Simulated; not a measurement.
# Nd2TaHO8, PBE: a self-consistent calculation at fixed positions

Program: an electronic-structure code (development build), plane waves with its own PAW datasets. The cell is a crystal's, with a point defect. It was generated, and needn't be a real material.

## Input

Lengths are in Å, energies in eV and positions fractional. Keys for the starting density, mixing and convergence are left out.

```yaml
crystal:
  lattice:
    - [-0.488066, -0.010423, 4.867271]
    - [5.328003, 0.000309, 0.00384]
    - [2.420284, 5.404203, 2.424078]
  atoms:
    - { symbol: Nd, position: [0.882308, 0.127932, 0.233592] }
    - { symbol: Nd, position: [0.109202, 0.862578, 0.766023] }
    - { symbol: Ta, position: [0.343412, 0.585619, 0.309967] }
    - { symbol: H, position: [0.644404, 0.403069, 0.693898] }
    - { symbol: O, position: [0.495199, 0.292528, 0.439634] }
    - { symbol: O, position: [0.062078, 0.756469, 0.440821] }
    - { symbol: O, position: [0.500649, 0.706676, 0.559508] }
    - { symbol: O, position: [0.927712, 0.23692, 0.561485] }
    - { symbol: O, position: [0.781994, 0.451841, 0.906586] }
    - { symbol: O, position: [0.301183, 0.140758, 0.915726] }
    - { symbol: O, position: [0.221155, 0.547321, 0.090707] }
    - { symbol: O, position: [0.697538, 0.853622, 0.084537] }
kpoints:
  mp_grid: { grid: [4, 4, 4], shift: [0.5, 0.0, 0.5] }
magnetization:
  spin_polarized: false
scf:
  occupations: { method: fermi_dirac }
  lower_state_search: "off"
hamiltonian:
  pseudopotentials: { kind: paw }
  xc: pbe
basis:
  ecutwfc: 420
```

## Result

- Free energy: -29151.1743 eV per cell, -2429.2645 eV per atom (its zero depends on the PAW datasets)
- Energy extrapolated to zero smearing: -29150.8651 eV per cell
- Valence electrons: 90
- k-points at the start of the run: 32
- Spin: not polarised

Electrons near each atom are the smooth valence density's integral over a sphere (radii in Å: Nd 1.40, Ta 1.40, H 0.66, O 0.95). The spheres may overlap, only waves up to 11 Å⁻¹ are summed, and the values aren't ionic charges.

| Atom | Electrons |
|---|---|
| Nd 1 | 11.58 |
| Nd 2 | 11.58 |
| Ta 3 | 12.78 |
| H 4 | 0.33 |
| O 5 | 5.76 |
| O 6 | 5.73 |
| O 7 | 5.54 |
| O 8 | 5.54 |
| O 9 | 5.46 |
| O 10 | 5.46 |
| O 11 | 5.84 |
| O 12 | 5.79 |

Long-wave Fourier components of the smooth valence density, as its integral over the cell times exp(-iG·r), in electrons:

| h k l | d, Å | Re | Im |
|---|---|---|---|
| 0 0 1 | 5.409 | -3.55 | -8.44 |
| 0 1 0 | 4.761 | -1.29 | 4.90 |
| 0 1 1 | 4.760 | 0.30 | 5.05 |
| 1 0 0 | 4.446 | 6.49 | -6.44 |
| 1 0 1 | 4.432 | 5.50 | 7.08 |
| 1 -1 0 | 3.777 | 0.87 | 7.46 |
| 1 1 1 | 3.421 | 0.31 | -6.97 |
| 1 -1 -1 | 3.101 | -20.7 | -1.53 |
| 1 -1 1 | 3.092 | 23.0 | -2.66 |
| 0 1 -1 | 2.982 | 3.35 | -5.68 |
| 0 1 2 | 2.981 | -2.20 | -5.98 |
| 1 0 -1 | 2.904 | 1.01 | -1.63 |
| 1 1 0 | 2.895 | 17.3 | 3.44 |
| 1 0 2 | 2.892 | -0.41 | 1.09 |

This state isn't known to be the ground state.
